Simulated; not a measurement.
# O6Ru2I2, r2SCAN: a self-consistent calculation at fixed positions

Program: an electronic-structure code (development build), plane waves with its own PAW datasets. The cell is disordered. It was generated, and needn't be a real material.

## Input

Lengths are in Å, energies in eV and positions fractional. Keys for the starting density, mixing and convergence are left out.

```yaml
crystal:
  lattice:
    - [5.076633, -0.578704, -0.527135]
    - [0.08353, 5.35841, 0.378981]
    - [0.16443, 1.298072, 5.220387]
  atoms:
    - { symbol: O, position: [0.118672, 0.960704, 0.076993] }
    - { symbol: O, position: [0.87745, 0.635477, 0.655137] }
    - { symbol: O, position: [0.312202, 0.355394, 0.135343] }
    - { symbol: O, position: [0.805262, 0.848814, 0.256321] }
    - { symbol: O, position: [0.63498, 0.900883, 0.573399] }
    - { symbol: O, position: [0.065042, 0.323371, 0.860181] }
    - { symbol: Ru, position: [0.287637, 0.603814, 0.445746] }
    - { symbol: Ru, position: [0.749662, 0.370681, 0.356944] }
    - { symbol: I, position: [0.15743, 0.029987, 0.62013] }
    - { symbol: I, position: [0.607854, 0.186613, 0.905955] }
kpoints:
  mp_grid: { grid: [4, 4, 4], shift: [0.5, 0.5, 0.5] }
magnetization:
  spin_polarized: false
scf:
  occupations: { method: cold, width: 0.203 }
  lower_state_search: "off"
hamiltonian:
  pseudopotentials: { kind: paw }
  xc: r2scan
basis:
  ecutwfc: 500
```

## Result

- Free energy: -30219.5133 eV per cell, -3021.9513 eV per atom (its zero depends on the PAW datasets)
- Energy extrapolated to zero smearing: -30219.5138 eV per cell
- Valence electrons: 102
- k-points at the start of the run: 32
- Spin: not polarised

Electrons near each atom are the smooth valence density's integral over a sphere (radii in Å: O 0.95, Ru 1.40, I 1.40). The spheres may overlap, only waves up to 11 Å⁻¹ are summed, and the values aren't ionic charges.

| Atom | Electrons |
|---|---|
| O 1 | 5.37 |
| O 2 | 5.38 |
| O 3 | 5.38 |
| O 4 | 5.35 |
| O 5 | 5.39 |
| O 6 | 5.40 |
| Ru 7 | 14.58 |
| Ru 8 | 14.64 |
| I 9 | 14.91 |
| I 10 | 14.89 |

Long-wave Fourier components of the smooth valence density, as its integral over the cell times exp(-iG·r), in electrons:

| h k l | d, Å | Re | Im |
|---|---|---|---|
| 0 0 1 | 5.106 | -15.4 | 1.37 |
| 1 0 0 | 5.097 | 2.64 | -0.41 |
| 0 1 0 | 5.093 | 2.68 | -12.9 |
| 0 1 1 | 4.317 | 12.6 | -3.37 |
| 1 -1 0 | 3.753 | -3.35 | -8.00 |
| 1 0 -1 | 3.736 | -8.44 | 0.86 |
| 1 -1 -1 | 3.517 | -4.17 | -2.59 |
| 1 0 1 | 3.490 | 0.32 | 6.71 |
| 1 1 0 | 3.469 | 9.69 | 3.98 |
| 0 1 -1 | 3.159 | 3.09 | -28.2 |
| 1 1 1 | 3.110 | -1.11 | 1.28 |
| 1 -1 1 | 2.693 | 4.08 | -5.72 |
| 1 1 -1 | 2.677 | -9.33 | 18.3 |
| 0 1 2 | 2.622 | 15.2 | -16.8 |

This state isn't known to be the ground state.
